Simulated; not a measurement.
# PtRb2F6, a composed functional: a self-consistent calculation at fixed positions

Program: an electronic-structure code (development build), plane waves with its own PAW datasets. The cell is a known structure type with other elements put in, then strained and with its atoms displaced. It was generated, and needn't be a real material.

## Input

Lengths are in Å, energies in eV and positions fractional. Keys for the starting density, mixing and convergence are left out.

```yaml
crystal:
  lattice:
    - [0.043307, 4.287337, 4.3217]
    - [4.373278, -0.038366, 4.403373]
    - [4.319811, 4.315543, 0.015102]
  atoms:
    - { symbol: Pt, position: [0.000717, 0.033567, 0.995394] }
    - { symbol: Rb, position: [0.243108, 0.212082, 0.238814] }
    - { symbol: Rb, position: [0.709173, 0.806347, 0.711866] }
    - { symbol: F, position: [0.728338, 0.224255, 0.232028] }
    - { symbol: F, position: [0.212019, 0.781361, 0.261573] }
    - { symbol: F, position: [0.229129, 0.76825, 0.770187] }
    - { symbol: F, position: [0.733042, 0.271888, 0.781491] }
    - { symbol: F, position: [0.253241, 0.23457, 0.77471] }
    - { symbol: F, position: [0.778672, 0.768726, 0.180121] }
kpoints:
  mp_grid: { grid: [4, 4, 4], shift: [0.0, 0.5, 0.0] }
magnetization:
  spin_polarized: false
scf:
  occupations: { method: fermi_dirac, width: 0.0141 }
  lower_state_search: "off"
hamiltonian:
  pseudopotentials: { kind: paw }
  xc:
    exchange: { pbe: { weight: 1.0, kappa: 0.493, mu: 0.2536 } }
    correlation: { pbe: { weight: 1.0, beta: 0.0498 } }
basis:
  ecutwfc: 420
```

## Result

- Free energy: -23992.9512 eV per cell, -2665.8835 eV per atom (its zero depends on the PAW datasets)
- Energy extrapolated to zero smearing: -23992.9512 eV per cell
- Valence electrons: 78
- k-points at the start of the run: 32
- Spin: not polarised

Electrons near each atom are the smooth valence density's integral over a sphere (radii in Å: Pt 1.40, Rb 1.40, F 0.96). The spheres may overlap, only waves up to 11 Å⁻¹ are summed, and the values aren't ionic charges.

| Atom | Electrons |
|---|---|
| Pt 1 | 17.05 |
| Rb 2 | 7.45 |
| Rb 3 | 7.45 |
| F 4 | 6.71 |
| F 5 | 6.62 |
| F 6 | 6.61 |
| F 7 | 6.61 |
| F 8 | 6.66 |
| F 9 | 6.59 |

Long-wave Fourier components of the smooth valence density, as its integral over the cell times exp(-iG·r), in electrons:

| h k l | d, Å | Re | Im |
|---|---|---|---|
| 0 1 0 | 5.070 | 21.5 | -3.17 |
| 1 1 1 | 5.011 | 15.9 | -2.61 |
| 0 0 1 | 4.988 | 19.4 | 0.68 |
| 1 0 0 | 4.945 | 14.8 | -0.25 |
| 1 1 0 | 4.354 | 14.2 | -0.61 |
| 0 1 1 | 4.324 | 13.8 | -5.88 |
| 1 0 1 | 4.320 | 14.5 | -1.56 |
| 1 2 1 | 3.103 | 7.25 | -7.96 |
| 0 1 -1 | 3.090 | 8.38 | -2.06 |
| 1 -1 0 | 3.059 | 8.00 | -2.02 |
| 1 1 2 | 3.053 | 7.77 | 4.80 |
| 2 1 1 | 3.043 | 6.73 | 4.49 |
| 1 0 -1 | 3.034 | 8.87 | 3.82 |
| 1 2 0 | 2.650 | 5.02 | -3.15 |

This state isn't known to be the ground state.
